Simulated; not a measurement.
# K4H4O4, PBE: a self-consistent calculation at fixed positions

Program: an electronic-structure code (development build), plane waves with its own PAW datasets. The cell is a slab in vacuum. It was generated, and needn't be a real material.

## Input

Lengths are in Å, energies in eV and positions fractional. Keys for the starting density, mixing and convergence are left out.

```yaml
crystal:
  lattice:
    - [7.958974, 0.0, 0.0]
    - [-2.036574, 5.645302, 0.0]
    - [0.0, 0.0, 11.076628]
  atoms:
    - { symbol: K, position: [0.036155, 0.755072, 0.262721] }
    - { symbol: K, position: [0.43301, 0.727584, 0.09467] }
    - { symbol: K, position: [0.931044, 0.228824, 0.084908] }
    - { symbol: K, position: [0.52987, 0.234902, 0.251642] }
    - { symbol: H, position: [0.229387, 0.27497, 0.218219] }
    - { symbol: H, position: [0.268719, 0.191475, 0.043995] }
    - { symbol: H, position: [0.760989, 0.686413, 0.128549] }
    - { symbol: H, position: [0.704191, 0.779052, 0.300869] }
    - { symbol: O, position: [0.189122, 0.40807, 0.267914] }
    - { symbol: O, position: [0.27904, 0.051477, 0.094014] }
    - { symbol: O, position: [0.783918, 0.555223, 0.076662] }
    - { symbol: O, position: [0.664975, 0.921615, 0.252011] }
kpoints:
  mp_grid: { grid: [3, 3, 1], shift: [0.5, 0.0, 0.0] }
magnetization:
  spin_polarized: false
scf:
  occupations: { method: fermi_dirac }
  lower_state_search: "off"
hamiltonian:
  pseudopotentials: { kind: paw }
  xc: pbe
basis:
  ecutwfc: 420
```

## Result

- Free energy: -8487.1065 eV per cell, -707.2589 eV per atom (its zero depends on the PAW datasets)
- Energy extrapolated to zero smearing: -8487.1065 eV per cell
- Valence electrons: 64
- k-points at the start of the run: 5
- Spin: not polarised

Electrons near each atom are the smooth valence density's integral over a sphere (radii in Å: K 1.40, H 0.66, O 0.95). The spheres may overlap, only waves up to 11 Å⁻¹ are summed, and the values aren't ionic charges.

| Atom | Electrons |
|---|---|
| K 1 | 7.82 |
| K 2 | 7.86 |
| K 3 | 7.83 |
| K 4 | 7.87 |
| H 5 | 0.80 |
| H 6 | 0.92 |
| H 7 | 0.92 |
| H 8 | 0.74 |
| O 9 | 5.62 |
| O 10 | 5.70 |
| O 11 | 5.68 |
| O 12 | 5.62 |

Long-wave Fourier components of the smooth valence density, as its integral over the cell times exp(-iG·r), in electrons:

| h k l | d, Å | Re | Im |
|---|---|---|---|
| 0 0 1 | 11.077 | 24.6 | -46.9 |
| 1 0 0 | 7.487 | -0.90 | -0.69 |
| 1 0 1 | 6.203 | -1.33 | 2.03 |
| 1 0 -1 | 6.203 | 0.84 | -0.72 |
| 0 1 0 | 5.645 | 1.07 | -0.31 |
| 0 0 2 | 5.538 | -14.9 | -21.6 |
| 1 -1 0 | 5.492 | -2.21 | -0.29 |
| 0 1 1 | 5.030 | 0.13 | -1.99 |
| 0 1 -1 | 5.030 | 0.13 | 0.85 |
| 1 -1 1 | 4.920 | -1.35 | 2.04 |
| 1 -1 -1 | 4.920 | -0.61 | -1.43 |
| 1 0 2 | 4.452 | 2.13 | 2.76 |
| 1 0 -2 | 4.452 | 1.59 | -0.03 |
| 0 1 2 | 3.954 | -2.05 | -1.23 |

This state isn't known to be the ground state.
